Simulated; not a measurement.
# Zn2Cr4SSe7, a composed functional: a self-consistent calculation at fixed positions

Program: an electronic-structure code (development build), plane waves with its own PAW datasets. The cell is a crystal's, with a point defect. It was generated, and needn't be a real material.

## Input

Lengths are in Å, energies in eV and positions fractional. Keys for the starting density, mixing and convergence are left out.

```yaml
crystal:
  lattice:
    - [-0.001885, 5.389625, 5.324843]
    - [5.365977, -0.00974, 5.332699]
    - [5.330679, 5.362183, 0.025557]
  atoms:
    - { symbol: Zn, position: [0.973422, 0.044607, 0.973485] }
    - { symbol: Zn, position: [0.227046, 0.295542, 0.223349] }
    - { symbol: Cr, position: [0.629447, 0.649212, 0.630124] }
    - { symbol: Cr, position: [0.126703, 0.606881, 0.641606] }
    - { symbol: Cr, position: [0.594239, 0.599697, 0.106095] }
    - { symbol: Cr, position: [0.612598, 0.122109, 0.665262] }
    - { symbol: S, position: [0.384576, 0.384282, 0.371555] }
    - { symbol: Se, position: [0.431307, 0.884395, 0.847377] }
    - { symbol: Se, position: [0.376773, 0.354746, 0.86733] }
    - { symbol: Se, position: [0.800528, 0.418812, 0.859352] }
    - { symbol: Se, position: [0.897295, 0.34473, 0.34204] }
    - { symbol: Se, position: [0.855668, 0.871036, 0.870825] }
    - { symbol: Se, position: [0.360264, 0.858388, 0.36463] }
    - { symbol: Se, position: [0.83281, 0.886905, 0.397422] }
kpoints:
  mp_grid: { grid: [3, 3, 3], shift: [0.5, 0.5, 0.5] }
magnetization:
  spin_polarized: false
scf:
  occupations: { method: fermi_dirac }
  lower_state_search: "off"
hamiltonian:
  pseudopotentials: { kind: paw }
  xc: { exchange: { rpw86: 0.71, b88: 0.29 }, correlation: vwn5 }
total_charge: 2
basis:
  ecutwfc: 420
```

## Result

- Free energy: -60129.7268 eV per cell, -4294.9805 eV per atom (its zero depends on the PAW datasets)
- Energy extrapolated to zero smearing: -60129.3098 eV per cell
- Valence electrons: 196
- k-points at the start of the run: 14
- Spin: not polarised

Electrons near each atom are the smooth valence density's integral over a sphere (radii in Å: Zn 1.40, Cr 1.40, S 1.32, Se 1.40). The spheres may overlap, only waves up to 11 Å⁻¹ are summed, and the values aren't ionic charges.

| Atom | Electrons |
|---|---|
| Zn 1 | 11.13 |
| Zn 2 | 11.69 |
| Cr 3 | 13.36 |
| Cr 4 | 12.89 |
| Cr 5 | 13.29 |
| Cr 6 | 13.37 |
| S 7 | 5.27 |
| Se 8 | 15.21 |
| Se 9 | 15.17 |
| Se 10 | 15.33 |
| Se 11 | 15.08 |
| Se 12 | 14.99 |
| Se 13 | 14.84 |
| Se 14 | 14.96 |

Long-wave Fourier components of the smooth valence density, as its integral over the cell times exp(-iG·r), in electrons:

| h k l | d, Å | Re | Im |
|---|---|---|---|
| 0 1 0 | 6.196 | -3.40 | 10.1 |
| 1 0 0 | 6.184 | -11.7 | 22.1 |
| 1 1 1 | 6.181 | -16.3 | -11.3 |
| 0 0 1 | 6.142 | 4.12 | 21.7 |
| 1 0 1 | 5.381 | -16.1 | -11.7 |
| 0 1 1 | 5.349 | -10.8 | -10.0 |
| 1 1 0 | 5.316 | -5.61 | -7.03 |
| 1 -1 0 | 3.807 | 11.7 | 13.4 |
| 2 1 1 | 3.788 | 22.9 | 33.1 |
| 1 2 1 | 3.783 | 24.3 | 6.72 |
| 1 1 2 | 3.780 | 25.8 | 4.81 |
| 0 1 -1 | 3.775 | 8.64 | -11.6 |
| 1 0 -1 | 3.759 | 11.9 | 13.5 |
| 2 0 1 | 3.247 | 21.6 | 21.6 |

This state isn't known to be the ground state.
